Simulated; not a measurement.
# Bi4F12, r2SCAN: a self-consistent calculation at fixed positions

Program: an electronic-structure code (development build), plane waves with its own PAW datasets. The cell is a slab in vacuum. It was generated, and needn't be a real material.

## Input

Lengths are in Å, energies in eV and positions fractional. Keys for the starting density, mixing and convergence are left out.

```yaml
crystal:
  lattice:
    - [5.750444, 0.0, 0.0]
    - [-0.027411, -5.757777, 0.0]
    - [0.0, 0.0, 21.65767123]
  atoms:
    - { symbol: Bi, position: [0.727751, 0.765602, 0.45840545] }
    - { symbol: Bi, position: [0.321245, 0.739711, 0.60752936] }
    - { symbol: Bi, position: [0.24067, 0.256767, 0.45584916] }
    - { symbol: Bi, position: [0.757547, 0.256866, 0.60251686] }
    - { symbol: F, position: [0.29684, 0.261453, 0.59956523] }
    - { symbol: F, position: [0.754819, 0.305294, 0.45579145] }
    - { symbol: F, position: [0.738224, 0.769009, 0.59457544] }
    - { symbol: F, position: [0.235278, 0.731412, 0.46169595] }
    - { symbol: F, position: [0.000853, 0.977714, 0.52845216] }
    - { symbol: F, position: [0.490382, 0.516644, 0.395313] }
    - { symbol: F, position: [0.52729, 0.991209, 0.39247064] }
    - { symbol: F, position: [0.994949, 0.482011, 0.39728423] }
    - { symbol: F, position: [0.50435, 0.523069, 0.53333145] }
    - { symbol: F, position: [0.9628, 0.516332, 0.53870308] }
    - { symbol: F, position: [0.443891, 0.973196, 0.52224562] }
    - { symbol: F, position: [0.982273, 0.990992, 0.40379465] }
kpoints:
  mp_grid: { grid: [3, 3, 1], shift: [0.5, 0.0, 0.0] }
magnetization:
  spin_polarized: false
scf:
  occupations: { method: fermi_dirac }
  lower_state_search: "off"
hamiltonian:
  pseudopotentials: { kind: paw }
  xc: r2scan
efield:
  axis: 3
  dipole_correction: true
basis:
  ecutwfc: 500
```

## Result

- Free energy: -59352.9301 eV per cell, -3709.5581 eV per atom (its zero depends on the PAW datasets)
- Energy extrapolated to zero smearing: -59352.7495 eV per cell
- Valence electrons: 144
- k-points at the start of the run: 5
- Spin: not polarised

Electrons near each atom are the smooth valence density's integral over a sphere (radii in Å: Bi 1.40, F 0.96). The spheres may overlap, only waves up to 11 Å⁻¹ are summed, and the values aren't ionic charges.

| Atom | Electrons |
|---|---|
| Bi 1 | 12.37 |
| Bi 2 | 12.34 |
| Bi 3 | 12.26 |
| Bi 4 | 12.35 |
| F 5 | 6.64 |
| F 6 | 6.59 |
| F 7 | 6.65 |
| F 8 | 6.60 |
| F 9 | 6.65 |
| F 10 | 6.60 |
| F 11 | 6.63 |
| F 12 | 6.59 |
| F 13 | 6.69 |
| F 14 | 6.66 |
| F 15 | 6.70 |
| F 16 | 6.66 |

Long-wave Fourier components of the smooth valence density, as its integral over the cell times exp(-iG·r), in electrons:

| h k l | d, Å | Re | Im |
|---|---|---|---|
| 0 0 1 | 21.658 | -126 | 2.90 |
| 0 0 2 | 10.829 | 80.7 | -2.54 |
| 0 0 3 | 7.219 | -26.5 | -1.72 |
| 0 1 0 | 5.758 | -3.31 | 4.59 |
| 1 0 0 | 5.750 | -6.83 | 2.54 |
| 0 1 1 | 5.564 | 2.11 | -5.23 |
| 0 1 -1 | 5.564 | 3.31 | -3.56 |
| 1 0 1 | 5.558 | 5.57 | -5.44 |
| 1 0 -1 | 5.558 | 4.54 | 1.16 |
| 0 0 4 | 5.414 | -16.3 | 7.61 |
| 0 1 2 | 5.084 | -0.06 | 5.25 |
| 0 1 -2 | 5.084 | -2.28 | 2.61 |
| 1 0 2 | 5.079 | -1.26 | 6.28 |
| 1 0 -2 | 5.079 | -0.31 | -4.22 |

This state isn't known to be the ground state.
